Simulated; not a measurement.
# As2Li2Fe2, PBEsol: a self-consistent calculation at fixed positions

Program: an electronic-structure code (development build), plane waves with its own PAW datasets. The cell is a crystal's, with a point defect. It was generated, and needn't be a real material.

## Input

Lengths are in Å, energies in eV and positions fractional. Keys for the starting density, mixing and convergence are left out.

```yaml
crystal:
  lattice:
    - [3.740131, -0.091411, -0.007362]
    - [-0.091411, 3.849134, 0.033039]
    - [-0.01234, 0.055375, 6.344318]
  atoms:
    - { symbol: As, position: [0.215991, 0.262345, 0.216202] }
    - { symbol: Li, position: [0.707519, 0.784899, 0.778936] }
    - { symbol: Fe, position: [0.753806, 0.243316, 0.011065] }
    - { symbol: Fe, position: [0.301156, 0.759686, 0.971506] }
    - { symbol: As, position: [0.259913, 0.232415, 0.653058] }
    - { symbol: Li, position: [0.744405, 0.778338, 0.377892] }
kpoints:
  mp_grid: { grid: [5, 5, 3], shift: [0.5, 0.5, 0.0] }
magnetization:
  spin_polarized: false
scf:
  occupations: { method: fermi_dirac }
  lower_state_search: "off"
hamiltonian:
  pseudopotentials: { kind: paw }
  xc: pbesol
basis:
  ecutwfc: 420
```

## Result

- Free energy: -18928.5380 eV per cell, -3154.7563 eV per atom (its zero depends on the PAW datasets)
- Energy extrapolated to zero smearing: -18928.3969 eV per cell
- Valence electrons: 68
- k-points at the start of the run: 38
- Spin: not polarised

Electrons near each atom are the smooth valence density's integral over a sphere (radii in Å: As 1.40, Li 1.40, Fe 1.40). The spheres may overlap, only waves up to 11 Å⁻¹ are summed, and the values aren't ionic charges.

| Atom | Electrons |
|---|---|
| As 1 | 14.39 |
| Li 2 | 3.75 |
| Fe 3 | 15.93 |
| Fe 4 | 15.73 |
| As 5 | 13.89 |
| Li 6 | 2.57 |

Long-wave Fourier components of the smooth valence density, as the integral over the cell of the density times exp(-iG·r), in electrons:

| h k l | d, Å | Re | Im |
|---|---|---|---|
| 0 0 1 | 6.344 | 23.0 | 0.26 |
| 0 1 0 | 3.845 | 2.58 | -18.8 |
| 1 0 0 | 3.737 | -2.67 | -17.7 |
| 0 1 1 | 3.314 | -5.07 | 4.80 |
| 0 1 -1 | 3.264 | 5.48 | 0.68 |
| 1 0 -1 | 3.224 | -3.52 | 7.55 |
| 1 0 1 | 3.215 | -1.73 | -0.22 |
| 0 0 2 | 3.172 | 7.85 | -9.06 |
| 1 -1 0 | 2.747 | 0.27 | 5.86 |
| 1 1 0 | 2.618 | -1.25 | -5.25 |
| 1 -1 -1 | 2.534 | -26.7 | 6.48 |
| 1 -1 1 | 2.507 | -21.0 | 2.70 |
| 0 1 2 | 2.468 | -17.9 | 8.80 |
| 1 1 1 | 2.428 | 22.9 | -1.95 |

This state isn't known to be the ground state. Spin polarisation was switched off, and a magnetic state may lie much lower.
